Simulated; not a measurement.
# TbBr2O4H8, r2SCAN: a self-consistent calculation at fixed positions

Program: an electronic-structure code (development build), plane waves with its own PAW datasets. The system is an isolated atom, molecule or cluster in a periodic box.

## Input

Lengths are in Å, energies in eV and positions fractional. Keys for the starting density, mixing and convergence are left out.

```yaml
crystal:
  lattice:
    - [13.107125, 0.0, 0.0]
    - [0.0, 13.321544, 0.0]
    - [0.0, 0.0, 13.961501]
  atoms:
    - { symbol: Tb, position: [0.503345616, 0.495111982, 0.501687982], spin: 6 }
    - { symbol: Br, position: [0.435187936, 0.270681079, 0.529893643] }
    - { symbol: Br, position: [0.724890844, 0.421963408, 0.574580167] }
    - { symbol: O, position: [0.575436336, 0.681087081, 0.470882615] }
    - { symbol: H, position: [0.578255071, 0.729318921, 0.528618501] }
    - { symbol: H, position: [0.613019977, 0.703061573, 0.434495039] }
    - { symbol: O, position: [0.322117521, 0.55625692, 0.435539435] }
    - { symbol: H, position: [0.275109156, 0.576629163, 0.464470375] }
    - { symbol: H, position: [0.309695223, 0.547607866, 0.359649022] }
    - { symbol: O, position: [0.455015298, 0.552296893, 0.681447527] }
    - { symbol: H, position: [0.495105821, 0.532764424, 0.74172619] }
    - { symbol: H, position: [0.384674018, 0.572228419, 0.693012754] }
    - { symbol: O, position: [0.567379516, 0.443509536, 0.32536779] }
    - { symbol: H, position: [0.633377422, 0.420116652, 0.305721466] }
    - { symbol: H, position: [0.527559152, 0.443503828, 0.25827381] }
kpoints:
  mp_grid: { grid: [1, 1, 1], shift: [0.0, 0.0, 0.0] }
magnetization:
  spin_polarized: true
scf:
  occupations: { method: fermi_dirac }
hamiltonian:
  pseudopotentials: { kind: paw }
  xc: r2scan
basis:
  ecutwfc: 500
```

## Result

- Free energy: -17944.8390 eV per cell, -1196.3226 eV per atom (its zero depends on the PAW datasets)
- Energy extrapolated to zero smearing: -17944.7703 eV per cell
- Valence electrons: 65
- k-points at the start of the run: 1
- Spin: collinear
- Total spin moment of the cell: about 5.8 μB

Electrons near each atom are the smooth valence density's integral over a sphere (radii in Å: Tb 1.40, Br 1.40, O 0.95, H 0.66). The spheres may overlap, only waves up to 11 Å⁻¹ are summed, and the values aren't ionic charges. The spin moments are the program's own, from other spheres that don't overlap.

| Atom | Electrons | Spin moment, μB |
|---|---|---|
| Tb 1 | 16.56 | 5.38 |
| Br 2 | 6.04 | -0.02 |
| Br 3 | 6.03 | -0.01 |
| O 4 | 6.15 | 0.00 |
| H 5 | 0.88 | 0.00 |
| H 6 | 1.75 | 0.00 |
| O 7 | 6.10 | 0.00 |
| H 8 | 1.66 | 0.00 |
| H 9 | 0.79 | 0.01 |
| O 10 | 5.95 | 0.00 |
| H 11 | 0.88 | 0.00 |
| H 12 | 1.02 | 0.00 |
| O 13 | 5.91 | 0.00 |
| H 14 | 1.06 | 0.00 |
| H 15 | 0.81 | 0.00 |

Long-wave Fourier components of the smooth valence density, as its integral over the cell times exp(-iG·r), in electrons:

| h k l | d, Å | Re | Im |
|---|---|---|---|
| 0 0 1 | 13.961 | -51.9 | 0.28 |
| 0 1 0 | 13.322 | -49.8 | -1.52 |
| 1 0 0 | 13.107 | -49.6 | 2.15 |
| 0 1 1 | 9.638 | 38.7 | 1.32 |
| 0 1 -1 | 9.638 | 38.1 | 0.77 |
| 1 0 1 | 9.556 | 39.2 | -1.29 |
| 1 0 -1 | 9.556 | 39.1 | -1.67 |
| 1 1 0 | 9.343 | 39.0 | -1.51 |
| 1 -1 0 | 9.343 | 36.0 | -1.94 |
| 1 1 1 | 7.765 | -26.4 | 0.70 |
| 1 1 -1 | 7.765 | -30.3 | 1.44 |
| 1 -1 1 | 7.765 | -29.4 | 0.63 |
| 1 -1 -1 | 7.765 | -27.5 | 1.78 |
| 0 0 2 | 6.981 | 27.6 | 0.35 |

This state isn't known to be the ground state.
